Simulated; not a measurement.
# F5MoNa, r2SCAN with spin-orbit coupling: a self-consistent calculation at fixed positions

Program: an electronic-structure code (development build), plane waves with its own PAW datasets. The cell is a crystal's, with a point defect. It was generated, and needn't be a real material.

## Input

Lengths are in Å, energies in eV and positions fractional. Keys for the starting density, mixing and convergence are left out.

```yaml
crystal:
  lattice:
    - [0.003738, 4.017047, 4.018478]
    - [4.048416, 0.000209, 4.022007]
    - [4.052743, 4.024902, -0.004118]
  atoms:
    - { symbol: F, position: [0.789047, 0.209239, 0.206802] }
    - { symbol: F, position: [0.210753, 0.782271, 0.219324] }
    - { symbol: F, position: [0.206568, 0.78944, 0.793122] }
    - { symbol: F, position: [0.21021, 0.220305, 0.777283] }
    - { symbol: F, position: [0.801941, 0.776042, 0.209956] }
    - { symbol: Mo, position: [0.994338, 0.007114, 0.997238], spin: 2, spin_axis: [0.00066, 0.70698, 0.70723] }
    - { symbol: Na, position: [0.511683, 0.503957, 0.483027] }
kpoints:
  mp_grid: { grid: [4, 4, 4], shift: [0.0, 0.5, 0.0] }
magnetization:
  noncollinear: true
  spin_orbit: true
scf:
  occupations: { method: fermi_dirac }
hamiltonian:
  pseudopotentials: { kind: paw_fr }
  xc: r2scan
basis:
  ecutwfc: 500
```

## Result

- Free energy: -10498.5247 eV per cell, -1499.7892 eV per atom (its zero depends on the PAW datasets)
- Energy extrapolated to zero smearing: -10498.5151 eV per cell
- Valence electrons: 58
- k-points at the start of the run: 64
- Spin: spinor wavefunctions
- Total spin moment of the cell: about (0.0, 1.4, 1.4) μB

Electrons near each atom are the smooth valence density's integral over a sphere (radii in Å: F 0.96, Mo 1.40, Na 1.40). The spheres may overlap, only waves up to 11 Å⁻¹ are summed, and the values aren't ionic charges. The spin moments are the program's own, under a smooth weight round each atom that overlaps its neighbours', so an atom can show some of a neighbour's spin and they needn't add up to the total.

| Atom | Electrons | Spin moment (x, y, z), μB |
|---|---|---|
| F 1 | 6.98 | 0.00, 0.17, 0.17 |
| F 2 | 6.87 | 0.00, 0.17, 0.17 |
| F 3 | 6.93 | 0.00, 0.16, 0.16 |
| F 4 | 6.91 | 0.00, 0.15, 0.15 |
| F 5 | 6.94 | 0.00, 0.16, 0.16 |
| Mo 6 | 16.07 | 0.00, 0.88, 0.88 |
| Na 7 | 8.28 | 0.00, 0.00, 0.00 |

Long-wave Fourier components of the smooth valence density, as its integral over the cell times exp(-iG·r), in electrons:

| h k l | d, Å | Re | Im |
|---|---|---|---|
| 0 0 1 | 4.660 | 10.1 | -6.92 |
| 1 1 1 | 4.654 | 10.7 | -6.19 |
| 0 1 0 | 4.654 | 9.44 | 6.21 |
| 1 0 0 | 4.648 | 11.2 | -5.54 |
| 0 1 1 | 4.049 | 24.6 | 0.89 |
| 1 1 0 | 4.022 | 24.2 | 0.02 |
| 1 0 1 | 4.021 | 36.0 | -1.63 |
| 1 1 2 | 2.856 | 10.4 | -0.88 |
| 1 0 -1 | 2.854 | 0.30 | -0.13 |
| 1 2 1 | 2.853 | -0.03 | -0.61 |
| 1 -1 0 | 2.850 | 10.3 | -2.66 |
| 0 1 -1 | 2.846 | 9.63 | 1.04 |
| 2 1 1 | 2.841 | 10.5 | -2.03 |
| 0 1 2 | 2.440 | -3.53 | -5.81 |

This state isn't known to be the ground state.
